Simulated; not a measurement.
# S4Ta2, HSE06: a self-consistent calculation at fixed positions

Program: an electronic-structure code (development build), plane waves with its own PAW datasets. The cell is strained, with displaced atoms. It was generated, and needn't be a real material.

## Input

Lengths are in Å, energies in eV and positions fractional. Keys for the starting density, mixing and convergence are left out.

```yaml
crystal:
  lattice:
    - [1.659188, 2.897365, -0.001264]
    - [-1.690026, 2.91517, 0.015318]
    - [-0.090362, 0.044218, 18.148733]
  atoms:
    - { symbol: S, position: [0.995984, 0.002369, 0.166999] }
    - { symbol: S, position: [0.982008, 0.008847, 0.333512] }
    - { symbol: S, position: [0.989577, 0.979143, 0.666943] }
    - { symbol: S, position: [0.005482, 0.994373, 0.836164] }
    - { symbol: Ta, position: [0.665935, 0.674405, 0.251599] }
    - { symbol: Ta, position: [0.360491, 0.309634, 0.750132] }
kpoints:
  mp_grid: { grid: [4, 4, 1], shift: [0, 0, 0] }
magnetization:
  spin_polarized: false
scf:
  occupations: { method: fermi_dirac, width: 0.0255 }
hamiltonian:
  pseudopotentials: { kind: paw }
  xc: hse06
basis:
  ecutwfc: 420
```

## Result

The hybrid ran on the mesh above. Its free energy and density were then corrected to a 6×6×1 mesh, by adding the change that a PBE run showed between the two meshes.

- Free energy: -23482.4197 eV per cell, -3913.7366 eV per atom (its zero depends on the PAW datasets)
- Valence electrons: 50
- k-points at the start of the run: 10
- Spin: not polarised

Electrons near each atom are the smooth valence density's integral over a sphere (radii in Å: S 1.32, Ta 1.40). The spheres may overlap, only waves up to 11 Å⁻¹ are summed, and the values aren't ionic charges.

| Atom | Electrons |
|---|---|
| S 1 | 5.50 |
| S 2 | 5.55 |
| S 3 | 5.53 |
| S 4 | 5.47 |
| Ta 5 | 11.31 |
| Ta 6 | 11.28 |

Long-wave Fourier components of the smooth valence density, as its integral over the cell times exp(-iG·r), in electrons:

| h k l | d, Å | Re | Im |
|---|---|---|---|
| 0 0 1 | 18.148 | -0.03 | -0.05 |
| 0 0 2 | 9.074 | -34.4 | 0.38 |
| 0 0 3 | 6.049 | 0.29 | 0.24 |
| 0 0 4 | 4.537 | 10.0 | -0.20 |
| 0 0 5 | 3.630 | -0.60 | -0.13 |
| 0 0 6 | 3.025 | -2.52 | 0.06 |
| 0 1 0 | 2.915 | 4.90 | -0.02 |
| 1 1 0 | 2.906 | 3.60 | 0.86 |
| 1 0 0 | 2.889 | 2.78 | 1.03 |
| 0 1 1 | 2.883 | 10.8 | 0.39 |
| 0 1 -1 | 2.873 | -10.6 | -0.64 |
| 1 1 1 | 2.872 | -10.8 | 0.07 |
| 1 1 -1 | 2.867 | 10.9 | -0.55 |
| 1 0 -1 | 2.855 | -10.1 | 0.57 |

This state isn't known to be the ground state.
